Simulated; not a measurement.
# Ca2In4P4, HSE06: a self-consistent calculation at fixed positions

Program: an electronic-structure code (development build), plane waves with its own PAW datasets. The cell matches entry 2017323 of the Crystallography Open Database, at 1.036 times its volume per atom.

## Input

Lengths are in Å, energies in eV and positions fractional. Keys for the starting density, mixing and convergence are left out.

```yaml
crystal:
  lattice:
    - [2.035092, 3.524879, 0.0]
    - [-2.035092, 3.524879, 0.0]
    - [0.0, 0.0, 17.616552]
  atoms:
    - { symbol: Ca, position: [0.0, 0.0, 0.5] }
    - { symbol: Ca, position: [0.0, 0.0, 0.0] }
    - { symbol: In, position: [0.6667, 0.6666, 0.32934] }
    - { symbol: In, position: [0.3334, 0.3333, 0.82934] }
    - { symbol: In, position: [0.6667, 0.6666, 0.17066] }
    - { symbol: In, position: [0.3333, 0.3333, 0.67066] }
    - { symbol: P, position: [0.3333, 0.3334, 0.39679] }
    - { symbol: P, position: [0.6666, 0.6667, 0.89679] }
    - { symbol: P, position: [0.3333, 0.3334, 0.10321] }
    - { symbol: P, position: [0.6667, 0.6667, 0.60321] }
kpoints:
  mp_grid: { grid: [3, 3, 1], shift: [0, 0, 0] }
magnetization:
  spin_polarized: false
scf:
  occupations: { method: fermi_dirac, width: 0.0271 }
hamiltonian:
  pseudopotentials: { kind: paw }
  xc: hse06
basis:
  ecutwfc: 420
```

## Result

The hybrid ran on the mesh above. Its free energy and density were then corrected to a 5×5×1 mesh, by adding the change that a PBE run showed between the two meshes.

- Free energy: -29073.6138 eV per cell, -2907.3614 eV per atom (its zero depends on the PAW datasets)
- Valence electrons: 92
- k-points at the start of the run: 4
- Spin: not polarised

Electrons near each atom are the smooth valence density's integral over a sphere (radii in Å: Ca 1.40, In 1.40, P 1.39). The spheres may overlap, only waves up to 11 Å⁻¹ are summed, and the values aren't ionic charges.

| Atom | Electrons |
|---|---|
| Ca 1 | 8.40 |
| Ca 2 | 8.40 |
| In 3 | 11.46 |
| In 4 | 11.46 |
| In 5 | 11.46 |
| In 6 | 11.46 |
| P 7 | 4.56 |
| P 8 | 4.56 |
| P 9 | 4.56 |
| P 10 | 4.56 |

Long-wave Fourier components of the smooth valence density, as its integral over the cell times exp(-iG·r), in electrons:

| h k l | d, Å | Re | Im |
|---|---|---|---|
| 0 0 2 | 8.808 | -3.07 | 0.00 |
| 0 0 4 | 4.404 | -12.4 | 0.00 |
| 0 1 0 | 3.525 | -9.68 | 0.00 |
| 1 0 0 | 3.525 | -9.67 | 0.00 |
| 1 1 0 | 3.525 | -9.67 | 0.00 |
| 0 1 1 | 3.456 | 20.7 | 0.01 |
| 0 1 -1 | 3.456 | -20.7 | -0.01 |
| 1 0 1 | 3.456 | 20.7 | 0.00 |
| 1 0 -1 | 3.456 | -20.7 | 0.01 |
| 1 1 1 | 3.456 | -20.7 | 0.00 |
| 1 1 -1 | 3.456 | 20.7 | 0.01 |
| 0 1 2 | 3.273 | 19.6 | 0.00 |
| 0 1 -2 | 3.273 | 19.6 | 0.00 |
| 1 0 2 | 3.273 | 19.6 | -0.01 |

This state isn't known to be the ground state.
